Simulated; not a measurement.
# Tl4Pb2Hf2S8, PBE: a self-consistent calculation at fixed positions

Program: an electronic-structure code (development build), plane waves with its own PAW datasets. The cell is a slab in vacuum. It was generated, and needn't be a real material.

## Input

Lengths are in Å, energies in eV and positions fractional. Keys for the starting density, mixing and convergence are left out.

```yaml
crystal:
  lattice:
    - [6.767157, 0.0, 0.0]
    - [2.630024, 8.338053, 0.0]
    - [0.0, 0.0, 24.56983431]
  atoms:
    - { symbol: Tl, position: [0.778475, 0.406912, 0.39325075] }
    - { symbol: Tl, position: [0.785299, 0.128676, 0.56330322] }
    - { symbol: Tl, position: [0.307203, 0.291707, 0.47149695] }
    - { symbol: Tl, position: [0.455072, 0.052514, 0.62889091] }
    - { symbol: Pb, position: [0.905648, 0.692834, 0.55330102] }
    - { symbol: Pb, position: [0.410295, 0.541111, 0.61511338] }
    - { symbol: Hf, position: [0.78543, 0.915716, 0.41099884] }
    - { symbol: Hf, position: [0.311456, 0.818304, 0.4748953] }
    - { symbol: S, position: [0.023178, 0.026579, 0.43735868] }
    - { symbol: S, position: [0.574376, 0.754812, 0.39439914] }
    - { symbol: S, position: [0.060164, 0.660751, 0.44060068] }
    - { symbol: S, position: [0.586086, 0.961403, 0.49235371] }
    - { symbol: S, position: [0.548891, 0.161564, 0.37110909] }
    - { symbol: S, position: [0.097292, 0.39887, 0.58611232] }
    - { symbol: S, position: [0.557594, 0.527556, 0.52170556] }
    - { symbol: S, position: [0.123056, 0.864363, 0.56853725] }
kpoints:
  mp_grid: { grid: [3, 2, 1], shift: [0.0, 0.0, 0.0] }
magnetization:
  spin_polarized: false
scf:
  occupations: { method: fermi_dirac }
hamiltonian:
  pseudopotentials: { kind: paw }
  xc: pbe
basis:
  ecutwfc: 420
efield:
  axis: 3
  dipole_correction: true
```

## Result

- Free energy: -108256.7696 eV per cell, -6766.0481 eV per atom (its zero depends on the PAW datasets)
- Energy extrapolated to zero smearing: -108256.7184 eV per cell
- Valence electrons: 180
- k-points at the start of the run: 4
- Spin: not polarised

Electrons near each atom are the smooth valence density's integral over a sphere (radii in Å: Tl 1.40, Pb 1.40, Hf 1.40, S 1.32). The spheres may overlap, only waves up to 11 Å⁻¹ are summed, and the values aren't ionic charges.

| Atom | Electrons |
|---|---|
| Tl 1 | 11.12 |
| Tl 2 | 11.22 |
| Tl 3 | 11.17 |
| Tl 4 | 11.13 |
| Pb 5 | 12.03 |
| Pb 6 | 11.94 |
| Hf 7 | 24.39 |
| Hf 8 | 23.86 |
| S 9 | 5.62 |
| S 10 | 5.45 |
| S 11 | 5.34 |
| S 12 | 5.48 |
| S 13 | 5.24 |
| S 14 | 5.17 |
| S 15 | 5.28 |
| S 16 | 5.43 |

Long-wave Fourier components of the smooth valence density, as its integral over the cell times exp(-iG·r), in electrons:

| h k l | d, Å | Re | Im |
|---|---|---|---|
| 0 0 1 | 24.570 | -156 | -6.50 |
| 0 0 2 | 12.285 | 96.7 | 13.0 |
| 0 1 0 | 8.338 | 25.3 | 26.8 |
| 0 0 3 | 8.190 | -28.9 | -18.5 |
| 0 1 1 | 7.896 | -17.4 | -36.1 |
| 0 1 -1 | 7.896 | -27.6 | -17.0 |
| 0 1 2 | 6.899 | 5.80 | 42.2 |
| 0 1 -2 | 6.899 | 24.8 | 7.95 |
| 1 0 0 | 6.454 | -14.9 | 8.69 |
| 1 0 1 | 6.242 | 27.8 | -10.3 |
| 1 0 -1 | 6.242 | -7.98 | 1.15 |
| 0 0 4 | 6.143 | -20.3 | 20.8 |
| 1 1 0 | 6.062 | 3.97 | 20.9 |
| 1 1 1 | 5.886 | -5.89 | -15.7 |

This state isn't known to be the ground state.
